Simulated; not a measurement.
# Cs3AlF6, ωPBEh: a self-consistent calculation at fixed positions

Program: an electronic-structure code (development build), plane waves with its own PAW datasets. The cell matches entry 7713195 of the Crystallography Open Database, at 1.008 times its volume per atom.

## Input

Lengths are in Å, energies in eV and positions fractional. Keys for the starting density, mixing and convergence are left out.

```yaml
crystal:
  lattice:
    - [0.0, 4.673414, 4.673414]
    - [4.673414, 0.0, 4.673414]
    - [4.673414, 4.673414, 0.0]
  atoms:
    - { symbol: Cs, position: [0.75, 0.75, 0.75] }
    - { symbol: Cs, position: [0.25, 0.25, 0.25] }
    - { symbol: Cs, position: [0.0, 0.0, 0.0] }
    - { symbol: Al, position: [0.5, 0.5, 0.5] }
    - { symbol: F, position: [0.3067, 0.6933, 0.6933] }
    - { symbol: F, position: [0.6933, 0.3067, 0.6933] }
    - { symbol: F, position: [0.6933, 0.3067, 0.3067] }
    - { symbol: F, position: [0.3067, 0.6933, 0.3067] }
    - { symbol: F, position: [0.6933, 0.6933, 0.3067] }
    - { symbol: F, position: [0.3067, 0.3067, 0.6933] }
kpoints:
  mp_grid: { grid: [2, 2, 2], shift: [0, 0, 0] }
magnetization:
  spin_polarized: false
scf:
  occupations: { method: fermi_dirac }
hamiltonian:
  pseudopotentials: { kind: paw }
  xc: wpbeh
basis:
  ecutwfc: 420
```

## Result

The hybrid ran on the mesh above. Its free energy and density were then corrected to a 4×4×4 mesh, by adding the change that a PBE run showed between the two meshes.

- Free energy: -22419.5273 eV per cell, -2241.9527 eV per atom (its zero depends on the PAW datasets)
- Valence electrons: 72
- k-points at the start of the run: 3
- Spin: not polarised

Electrons near each atom are the smooth valence density's integral over a sphere (radii in Å: Cs 1.40, Al 1.40, F 0.96). The spheres may overlap, only waves up to 11 Å⁻¹ are summed, and the values aren't ionic charges.

| Atom | Electrons |
|---|---|
| Cs 1 | 6.68 |
| Cs 2 | 6.68 |
| Cs 3 | 6.72 |
| Al 4 | 4.74 |
| F 5 | 6.79 |
| F 6 | 6.79 |
| F 7 | 6.79 |
| F 8 | 6.79 |
| F 9 | 6.79 |
| F 10 | 6.79 |

Long-wave Fourier components of the smooth valence density, as its integral over the cell times exp(-iG·r), in electrons:

| h k l | d, Å | Re | Im |
|---|---|---|---|
| 0 0 1 | 5.396 | -9.36 | 0.00 |
| 0 1 0 | 5.396 | -9.36 | 0.00 |
| 1 0 0 | 5.396 | -9.36 | 0.00 |
| 1 1 1 | 5.396 | -9.36 | 0.00 |
| 0 1 1 | 4.673 | 12.0 | 0.00 |
| 1 0 1 | 4.673 | 12.0 | 0.00 |
| 1 1 0 | 4.673 | 12.0 | 0.00 |
| 0 1 -1 | 3.305 | 5.27 | 0.00 |
| 1 0 -1 | 3.305 | 5.27 | 0.00 |
| 1 1 2 | 3.305 | 5.27 | 0.00 |
| 1 2 1 | 3.305 | 5.27 | 0.00 |
| 1 -1 0 | 3.305 | 5.27 | 0.00 |
| 2 1 1 | 3.305 | 5.27 | 0.00 |
| 0 1 2 | 2.818 | 4.30 | 0.00 |

This state isn't known to be the ground state.
